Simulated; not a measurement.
# HoTl, PBE: a self-consistent calculation at fixed positions

Program: an electronic-structure code (development build), plane waves with its own PAW datasets. The cell is strained, with displaced atoms. It was generated, and needn't be a real material.

## Input

Lengths are in Å, energies in eV and positions fractional. Keys for the starting density, mixing and convergence are left out.

```yaml
crystal:
  lattice:
    - [3.832646, 0.004587, -0.03145]
    - [0.004587, 3.848626, 0.037454]
    - [-0.03145, 0.037454, 3.61946]
  atoms:
    - { symbol: Ho, position: [0.936079, 0.022153, 0.022875] }
    - { symbol: Tl, position: [0.552241, 0.558188, 0.499019] }
kpoints:
  mp_grid: { grid: [5, 5, 5], shift: [0.5, 0.5, 0.0] }
magnetization:
  spin_polarized: false
scf:
  occupations: { method: fermi_dirac }
  lower_state_search: "off"
hamiltonian:
  pseudopotentials: { kind: paw }
  xc: pbe
basis:
  ecutwfc: 420
```

## Result

- Free energy: -22761.7045 eV per cell, -11380.8522 eV per atom (its zero depends on the PAW datasets)
- Energy extrapolated to zero smearing: -22761.3639 eV per cell
- Valence electrons: 34
- k-points at the start of the run: 63
- Spin: not polarised

Electrons near each atom are the smooth valence density's integral over a sphere (radii in Å: Ho 1.40, Tl 1.40). The spheres may overlap, only waves up to 11 Å⁻¹ are summed, and the values aren't ionic charges.

| Atom | Electrons |
|---|---|
| Ho 1 | 19.00 |
| Tl 2 | 11.46 |

Long-wave Fourier components of the smooth valence density, as its integral over the cell times exp(-iG·r), in electrons:

| h k l | d, Å | Re | Im |
|---|---|---|---|
| 0 1 0 | 3.848 | 7.42 | 0.95 |
| 1 0 0 | 3.832 | 6.18 | 8.95 |
| 0 0 1 | 3.619 | 6.74 | -2.24 |
| 1 1 0 | 2.719 | 16.9 | -0.62 |
| 1 -1 0 | 2.712 | 16.9 | 6.73 |
| 0 1 1 | 2.663 | 17.5 | -5.58 |
| 1 0 -1 | 2.654 | 16.2 | 4.50 |
| 0 1 -1 | 2.610 | 17.7 | -2.05 |
| 1 0 1 | 2.609 | 17.4 | 1.29 |
| 1 -1 -1 | 2.198 | 3.78 | 6.56 |
| 1 1 1 | 2.176 | 7.05 | 4.00 |
| 1 1 -1 | 2.171 | 6.31 | 6.92 |
| 1 -1 1 | 2.143 | 5.28 | 3.80 |
| 0 2 0 | 1.924 | 11.3 | -4.80 |

This state isn't known to be the ground state.
